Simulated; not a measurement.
# PbCl6Zn, r2SCAN: a self-consistent calculation at fixed positions

Program: an electronic-structure code (development build), plane waves with its own PAW datasets. The cell is a known structure type with other elements put in, then strained and with its atoms displaced. It was generated, and needn't be a real material.

## Input

Lengths are in Å, energies in eV and positions fractional. Keys for the starting density, mixing and convergence are left out.

```yaml
crystal:
  lattice:
    - [3.199966, 5.448894, 0.031619]
    - [-3.243433, 5.473989, -0.169177]
    - [0.196271, -3.712856, 6.109605]
  atoms:
    - { symbol: Pb, position: [0.512559, 0.520218, 0.516866] }
    - { symbol: Cl, position: [0.239669, 0.621369, 0.758579] }
    - { symbol: Cl, position: [0.881515, 0.266875, 0.76986] }
    - { symbol: Cl, position: [0.614788, 0.884928, 0.756013] }
    - { symbol: Cl, position: [0.7909, 0.339278, 0.240214] }
    - { symbol: Cl, position: [0.127655, 0.737094, 0.210954] }
    - { symbol: Cl, position: [0.385648, 0.082848, 0.233173] }
    - { symbol: Zn, position: [0.003182, 0.001639, 0.999079] }
kpoints:
  mp_grid: { grid: [4, 4, 3], shift: [0.5, 0.0, 0.0] }
magnetization:
  spin_polarized: false
scf:
  occupations: { method: cold, width: 0.0383 }
  lower_state_search: "off"
hamiltonian:
  pseudopotentials: { kind: paw }
  xc: r2scan
basis:
  ecutwfc: 500
```

## Result

- Free energy: -21754.4664 eV per cell, -2719.3083 eV per atom (its zero depends on the PAW datasets)
- Energy extrapolated to zero smearing: -21754.4664 eV per cell
- Valence electrons: 68
- k-points at the start of the run: 24
- Spin: not polarised

Electrons near each atom are the smooth valence density's integral over a sphere (radii in Å: Pb 1.40, Cl 1.28, Zn 1.40). The spheres may overlap, only waves up to 11 Å⁻¹ are summed, and the values aren't ionic charges.

| Atom | Electrons |
|---|---|
| Pb 1 | 11.86 |
| Cl 2 | 6.19 |
| Cl 3 | 6.18 |
| Cl 4 | 6.26 |
| Cl 5 | 6.23 |
| Cl 6 | 6.17 |
| Cl 7 | 6.15 |
| Zn 8 | 11.23 |

Long-wave Fourier components of the smooth valence density, as its integral over the cell times exp(-iG·r), in electrons:

| h k l | d, Å | Re | Im |
|---|---|---|---|
| 0 0 1 | 6.054 | 2.98 | 1.33 |
| 1 0 0 | 5.348 | 0.92 | 0.22 |
| 1 1 -1 | 5.264 | 1.36 | 1.61 |
| 0 1 0 | 5.223 | 0.55 | 1.28 |
| 0 1 -1 | 4.885 | 24.3 | 1.88 |
| 1 0 -1 | 4.639 | 24.6 | 0.05 |
| 1 1 0 | 4.630 | 22.9 | -3.52 |
| 1 0 1 | 3.580 | 15.0 | -2.86 |
| 1 1 -2 | 3.533 | 13.6 | 1.05 |
| 0 1 1 | 3.410 | 13.7 | -3.03 |
| 1 -1 0 | 3.217 | 2.59 | 1.98 |
| 1 2 -1 | 3.178 | 6.72 | -2.29 |
| 2 1 -1 | 3.159 | 8.11 | -2.00 |
| 0 1 -2 | 3.136 | -1.20 | -0.13 |

This state isn't known to be the ground state.
